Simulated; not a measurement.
# Na4Zn2Ga2O8, PBE: a self-consistent calculation at fixed positions

Program: an electronic-structure code (development build), plane waves with its own PAW datasets. The cell is a known structure type with other elements put in, then strained and with its atoms displaced. It was generated, and needn't be a real material.

## Input

Lengths are in Å, energies in eV and positions fractional. Keys for the starting density, mixing and convergence are left out.

```yaml
crystal:
  lattice:
    - [7.210676, -0.015833, -0.003737]
    - [-0.012269, 5.572876, 0.000745]
    - [-0.012188, 0.000738, 5.352079]
  atoms:
    - { symbol: Na, position: [0.763141, 0.706576, 0.999159] }
    - { symbol: Na, position: [0.250155, 0.340181, 0.502449] }
    - { symbol: Na, position: [0.506668, 0.160836, 0.994666] }
    - { symbol: Na, position: [0.012512, 0.849192, 0.468412] }
    - { symbol: Zn, position: [0.011929, 0.218804, 0.986359] }
    - { symbol: Zn, position: [0.489962, 0.775231, 0.501556] }
    - { symbol: Ga, position: [0.250173, 0.697965, 0.018489] }
    - { symbol: Ga, position: [0.79376, 0.294774, 0.498951] }
    - { symbol: O, position: [0.721898, 0.593921, 0.438073] }
    - { symbol: O, position: [0.231305, 0.426875, 0.917135] }
    - { symbol: O, position: [0.536665, 0.169267, 0.431849] }
    - { symbol: O, position: [0.062412, 0.869006, 0.928931] }
    - { symbol: O, position: [0.957622, 0.213328, 0.357558] }
    - { symbol: O, position: [0.434831, 0.769408, 0.848829] }
    - { symbol: O, position: [0.300478, 0.73092, 0.279635] }
    - { symbol: O, position: [0.784207, 0.338381, 0.824368] }
kpoints:
  mp_grid: { grid: [3, 3, 4], shift: [0.5, 0.5, 0.0] }
magnetization:
  spin_polarized: false
scf:
  occupations: { method: fermi_dirac }
  lower_state_search: "off"
hamiltonian:
  pseudopotentials: { kind: paw }
  xc: pbe
basis:
  ecutwfc: 420
```

## Result

- Free energy: -24684.3029 eV per cell, -1542.7689 eV per atom (its zero depends on the PAW datasets)
- Energy extrapolated to zero smearing: -24684.1092 eV per cell
- Valence electrons: 134
- k-points at the start of the run: 19
- Spin: not polarised

Electrons near each atom are the smooth valence density's integral over a sphere (radii in Å: Na 1.40, Zn 1.40, Ga 1.40, O 0.95). The spheres may overlap, only waves up to 11 Å⁻¹ are summed, and the values aren't ionic charges.

| Atom | Electrons |
|---|---|
| Na 1 | 8.35 |
| Na 2 | 8.39 |
| Na 3 | 8.32 |
| Na 4 | 8.40 |
| Zn 5 | 11.70 |
| Zn 6 | 11.92 |
| Ga 7 | 16.70 |
| Ga 8 | 15.00 |
| O 9 | 5.65 |
| O 10 | 5.82 |
| O 11 | 5.52 |
| O 12 | 5.73 |
| O 13 | 6.02 |
| O 14 | 5.78 |
| O 15 | 6.08 |
| O 16 | 5.69 |

Long-wave Fourier components of the smooth valence density, as its integral over the cell times exp(-iG·r), in electrons:

| h k l | d, Å | Re | Im |
|---|---|---|---|
| 1 0 0 | 7.211 | 2.91 | -3.89 |
| 0 1 0 | 5.573 | -5.46 | 1.29 |
| 0 0 1 | 5.352 | 0.96 | -1.03 |
| 1 -1 0 | 4.419 | -16.0 | 13.7 |
| 1 1 0 | 4.400 | 18.2 | -14.5 |
| 1 0 -1 | 4.303 | 9.65 | -14.5 |
| 1 0 1 | 4.292 | 5.79 | -17.3 |
| 0 1 1 | 3.861 | 3.63 | 5.27 |
| 0 1 -1 | 3.860 | -1.87 | 10.7 |
| 2 0 0 | 3.605 | -2.35 | 7.04 |
| 1 -1 -1 | 3.411 | -1.06 | 0.90 |
| 1 -1 1 | 3.404 | -2.42 | 2.05 |
| 1 1 -1 | 3.401 | -3.15 | 10.4 |
| 1 1 1 | 3.396 | 0.47 | 5.12 |

This state isn't known to be the ground state.
